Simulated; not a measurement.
# IAu, PBE: a self-consistent calculation at fixed positions

Program: an electronic-structure code (development build), plane waves with its own PAW datasets. The cell is a known structure type with other elements put in, at an estimated volume. It was generated, and needn't be a real material.

## Input

Lengths are in Å, energies in eV and positions fractional. Keys for the starting density, mixing and convergence are left out.

```yaml
crystal:
  lattice:
    - [4.133449, 0.0, 0.0]
    - [0.0, 4.133449, 0.0]
    - [0.0, 0.0, 4.133449]
  atoms:
    - { symbol: I, position: [0.5, 0.5, 0.5] }
    - { symbol: Au, position: [0.0, 0.0, 0.0] }
kpoints:
  mp_grid: { grid: [4, 4, 4], shift: [0.0, 0.0, 0.0] }
magnetization:
  spin_polarized: false
scf:
  occupations: { method: fermi_dirac, width: 0.0377 }
  lower_state_search: "off"
hamiltonian:
  pseudopotentials: { kind: paw }
  xc: pbe
basis:
  ecutwfc: 420
```

## Result

- Free energy: -20660.6347 eV per cell, -10330.3173 eV per atom (its zero depends on the PAW datasets)
- Energy extrapolated to zero smearing: -20660.6303 eV per cell
- Valence electrons: 36
- k-points at the start of the run: 10
- Spin: not polarised

Electrons near each atom are the smooth valence density's integral over a sphere (radii in Å: I 1.40, Au 1.40). The spheres may overlap, only waves up to 11 Å⁻¹ are summed, and the values aren't ionic charges.

| Atom | Electrons |
|---|---|
| I 1 | 14.93 |
| Au 2 | 17.45 |

Long-wave Fourier components of the smooth valence density, as its integral over the cell times exp(-iG·r), in electrons:

| h k l | d, Å | Re | Im |
|---|---|---|---|
| 0 0 1 | 4.133 | 1.92 | 0.00 |
| 0 1 0 | 4.133 | 1.92 | 0.00 |
| 1 0 0 | 4.133 | 1.92 | 0.00 |
| 0 1 1 | 2.923 | 21.3 | 0.00 |
| 0 1 -1 | 2.923 | 21.3 | 0.00 |
| 1 0 1 | 2.923 | 21.3 | 0.00 |
| 1 0 -1 | 2.923 | 21.3 | 0.00 |
| 1 1 0 | 2.923 | 21.3 | 0.00 |
| 1 -1 0 | 2.923 | 21.3 | 0.00 |
| 1 1 1 | 2.386 | 1.24 | 0.00 |
| 1 1 -1 | 2.386 | 1.24 | 0.00 |
| 1 -1 1 | 2.386 | 1.24 | 0.00 |
| 1 -1 -1 | 2.386 | 1.24 | 0.00 |
| 0 0 2 | 2.067 | 14.3 | 0.00 |

This state isn't known to be the ground state.
